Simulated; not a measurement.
# Lu2Si2O7, PBE: a self-consistent calculation at fixed positions

Program: an electronic-structure code (development build), plane waves with its own PAW datasets. The cell is a slab in vacuum. It was generated, and needn't be a real material.

## Input

Lengths are in Å, energies in eV and positions fractional. Keys for the starting density, mixing and convergence are left out.

```yaml
crystal:
  lattice:
    - [4.763395, 0.0, 0.0]
    - [0.851565, 5.701104, 0.0]
    - [0.0, 0.0, 19.72664049]
  atoms:
    - { symbol: Lu, position: [0.11203, 0.148116, 0.60462273] }
    - { symbol: Lu, position: [0.058657, 0.610912, 0.50021916] }
    - { symbol: Si, position: [0.665623, 0.146374, 0.47540071] }
    - { symbol: Si, position: [0.563681, 0.589426, 0.61353498] }
    - { symbol: O, position: [0.495945, 0.952945, 0.42298632] }
    - { symbol: O, position: [0.400172, 0.30345, 0.52681098] }
    - { symbol: O, position: [0.785907, 0.479523, 0.5765352] }
    - { symbol: O, position: [0.822401, 0.352976, 0.4414395] }
    - { symbol: O, position: [0.343068, 0.772945, 0.59747511] }
    - { symbol: O, position: [0.213819, 0.554654, 0.38646502] }
    - { symbol: O, position: [0.887119, 0.971939, 0.51488024] }
kpoints:
  mp_grid: { grid: [4, 3, 1], shift: [0.5, 0.0, 0.0] }
magnetization:
  spin_polarized: false
scf:
  occupations: { method: fermi_dirac }
hamiltonian:
  pseudopotentials: { kind: paw }
  xc: pbe
basis:
  ecutwfc: 420
efield:
  axis: 3
  dipole_correction: true
```

## Result

- Free energy: -34706.5149 eV per cell, -3155.1377 eV per atom (its zero depends on the PAW datasets)
- Energy extrapolated to zero smearing: -34706.3395 eV per cell
- Valence electrons: 100
- k-points at the start of the run: 6
- Spin: not polarised

Electrons near each atom are the smooth valence density's integral over a sphere (radii in Å: Lu 1.40, Si 1.40, O 0.95). The spheres may overlap, only waves up to 11 Å⁻¹ are summed, and the values aren't ionic charges.

| Atom | Electrons |
|---|---|
| Lu 1 | 22.70 |
| Lu 2 | 22.94 |
| Si 3 | 6.44 |
| Si 4 | 7.69 |
| O 5 | 5.45 |
| O 6 | 5.74 |
| O 7 | 6.08 |
| O 8 | 5.70 |
| O 9 | 5.98 |
| O 10 | 5.18 |
| O 11 | 5.90 |

Long-wave Fourier components of the smooth valence density, as its integral over the cell times exp(-iG·r), in electrons:

| h k l | d, Å | Re | Im |
|---|---|---|---|
| 0 0 1 | 19.727 | -88.2 | 15.7 |
| 0 0 2 | 9.863 | 58.6 | -24.0 |
| 0 0 3 | 6.575 | -24.5 | 21.8 |
| 0 1 0 | 5.701 | -8.99 | -4.60 |
| 0 1 1 | 5.477 | 17.1 | 8.65 |
| 0 1 -1 | 5.477 | 1.94 | -3.70 |
| 0 1 2 | 4.936 | -22.8 | -6.12 |
| 0 1 -2 | 4.936 | 0.41 | 12.1 |
| 0 0 4 | 4.932 | -0.90 | -11.8 |
| 1 0 0 | 4.711 | 27.9 | -17.5 |
| 1 0 1 | 4.582 | -19.3 | 21.3 |
| 1 0 -1 | 4.582 | -32.2 | 6.06 |
| 0 1 3 | 4.308 | 23.8 | -2.39 |
| 0 1 -3 | 4.308 | 3.31 | -16.8 |

This state isn't known to be the ground state.
